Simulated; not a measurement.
# Ba3In2Cl2O5, r2SCAN: a self-consistent calculation at fixed positions

Program: an electronic-structure code (development build), plane waves with its own PAW datasets. The cell matches entry 2002522 of the Crystallography Open Database, at 1.027 times its volume per atom.

## Input

Lengths are in Å, energies in eV and positions fractional. Keys for the starting density, mixing and convergence are left out.

```yaml
crystal:
  lattice:
    - [0.0, 4.273142, 0.0]
    - [4.273142, 0.0, 0.0]
    - [2.136571, 2.136571, -12.574089]
  atoms:
    - { symbol: Ba, position: [0.5, 0.5, 0.0] }
    - { symbol: Ba, position: [0.3386, 0.3386, 0.3228] }
    - { symbol: Ba, position: [0.6614, 0.6614, 0.6772] }
    - { symbol: In, position: [0.0822, 0.0822, 0.8356] }
    - { symbol: In, position: [0.9178, 0.9178, 0.1644] }
    - { symbol: Cl, position: [0.2053, 0.2053, 0.5894] }
    - { symbol: Cl, position: [0.7947, 0.7947, 0.4106] }
    - { symbol: O, position: [0.594, 0.094, 0.812] }
    - { symbol: O, position: [0.094, 0.594, 0.812] }
    - { symbol: O, position: [0.406, 0.906, 0.188] }
    - { symbol: O, position: [0.906, 0.406, 0.188] }
    - { symbol: O, position: [0.0, 0.0, 0.0] }
kpoints:
  mp_grid: { grid: [4, 4, 2], shift: [0.0, 0.0, 0.5] }
magnetization:
  spin_polarized: false
scf:
  occupations: { method: methfessel_paxton, width: 0.0135 }
  lower_state_search: "off"
hamiltonian:
  pseudopotentials: { kind: paw }
  xc: r2scan
basis:
  ecutwfc: 500
```

## Result

- Free energy: -34144.2117 eV per cell, -2845.3510 eV per atom (its zero depends on the PAW datasets)
- Energy extrapolated to zero smearing: -34144.2117 eV per cell
- Valence electrons: 100
- k-points at the start of the run: 10
- Spin: not polarised

Electrons near each atom are the smooth valence density's integral over a sphere (radii in Å: Ba 1.40, In 1.40, Cl 1.28, O 0.95). The spheres may overlap, only waves up to 11 Å⁻¹ are summed, and the values aren't ionic charges.

| Atom | Electrons |
|---|---|
| Ba 1 | 7.30 |
| Ba 2 | 7.38 |
| Ba 3 | 7.38 |
| In 4 | 11.63 |
| In 5 | 11.63 |
| Cl 6 | 6.26 |
| Cl 7 | 6.26 |
| O 8 | 5.68 |
| O 9 | 5.68 |
| O 10 | 5.68 |
| O 11 | 5.68 |
| O 12 | 5.71 |

Long-wave Fourier components of the smooth valence density, as its integral over the cell times exp(-iG·r), in electrons:

| h k l | d, Å | Re | Im |
|---|---|---|---|
| 0 0 1 | 12.574 | 17.4 | 0.00 |
| 0 0 2 | 6.287 | -17.7 | 0.00 |
| 0 1 0 | 4.213 | 13.2 | 0.00 |
| 0 1 1 | 4.213 | 13.2 | 0.00 |
| 1 0 0 | 4.213 | 13.2 | 0.00 |
| 1 0 1 | 4.213 | 13.2 | 0.00 |
| 0 0 3 | 4.191 | -15.8 | 0.00 |
| 0 1 2 | 3.807 | 3.59 | 0.00 |
| 0 1 -1 | 3.807 | 3.59 | 0.00 |
| 1 0 2 | 3.807 | 3.59 | 0.00 |
| 1 0 -1 | 3.807 | 3.59 | 0.00 |
| 0 1 3 | 3.256 | -7.58 | 0.00 |
| 0 1 -2 | 3.256 | -7.58 | 0.00 |
| 1 0 3 | 3.256 | -7.58 | 0.00 |

This state isn't known to be the ground state.
